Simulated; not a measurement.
# B6Cr2Th, a composed functional: a self-consistent calculation at fixed positions

Program: an electronic-structure code (development build), plane waves with its own PAW datasets. The cell is strained, with displaced atoms. It was generated, and needn't be a real material.

## Input

Lengths are in Å, energies in eV and positions fractional. Keys for the starting density, mixing and convergence are left out.

```yaml
crystal:
  lattice:
    - [-1.589086, 3.392598, 4.262983]
    - [3.168327, -0.013868, 0.007211]
    - [1.560142, 3.275802, -4.181874]
  atoms:
    - { symbol: B, position: [0.540918, 0.285292, 0.907079] }
    - { symbol: B, position: [0.074053, 0.281977, 0.453522] }
    - { symbol: B, position: [0.455639, 0.722813, 0.066847] }
    - { symbol: B, position: [0.916397, 0.688148, 0.523276] }
    - { symbol: Cr, position: [0.315324, 0.897226, 0.621104] }
    - { symbol: Cr, position: [0.679197, 0.180896, 0.338776] }
    - { symbol: Th, position: [0.997854, 0.97454, 0.98771] }
    - { symbol: B, position: [0.638944, 0.481561, 0.64084] }
    - { symbol: B, position: [0.359151, 0.518448, 0.333985] }
kpoints:
  mp_grid: { grid: [2, 4, 2], shift: [0, 0, 0] }
magnetization:
  spin_polarized: false
scf:
  occupations: { method: fermi_dirac, width: 0.0446 }
hamiltonian:
  pseudopotentials: { kind: paw }
  xc: { preset: r2scan0, exx: 0.091 }
basis:
  ecutwfc: 500
```

## Result

The hybrid ran on the mesh above. Its free energy and density were then corrected to a 4×6×4 mesh, by adding the change that an r2SCAN run showed between the two meshes.

- Free energy: -20949.4325 eV per cell, -2327.7147 eV per atom (its zero depends on the PAW datasets)
- Valence electrons: 58
- k-points at the start of the run: 12
- Spin: not polarised

Electrons near each atom are the smooth valence density's integral over a sphere (radii in Å: B 1.15, Cr 1.40, Th 1.40). The spheres may overlap, only waves up to 11 Å⁻¹ are summed, and the values aren't ionic charges.

| Atom | Electrons |
|---|---|
| B 1 | 3.28 |
| B 2 | 3.37 |
| B 3 | 3.26 |
| B 4 | 3.33 |
| Cr 5 | 14.22 |
| Cr 6 | 14.15 |
| Th 7 | 8.68 |
| B 8 | 3.36 |
| B 9 | 3.35 |

Long-wave Fourier components of the smooth valence density, as the integral over the cell of the density times exp(-iG·r), in electrons:

| h k l | d, Å | Re | Im |
|---|---|---|---|
| 1 0 0 | 5.297 | -5.34 | -0.01 |
| 0 0 1 | 5.173 | -10.3 | -1.52 |
| 1 0 -1 | 4.225 | -5.37 | 0.72 |
| 1 0 1 | 3.333 | 16.7 | 2.52 |
| 0 1 0 | 2.971 | 11.0 | -2.37 |
| 1 -1 -1 | 2.962 | 5.80 | 0.71 |
| 1 -1 0 | 2.871 | -12.1 | -5.23 |
| 0 1 1 | 2.852 | -12.2 | 3.24 |
| 2 0 0 | 2.648 | -5.78 | -0.20 |
| 2 0 -1 | 2.618 | 18.2 | -1.63 |
| 0 0 2 | 2.587 | 1.56 | -0.12 |
| 1 0 -2 | 2.572 | 18.0 | -4.05 |
| 2 -1 -1 | 2.382 | 13.3 | 1.21 |
| 1 1 0 | 2.380 | 9.72 | -1.44 |

This state isn't known to be the ground state. Spin polarisation was switched off, and a magnetic state may lie much lower.
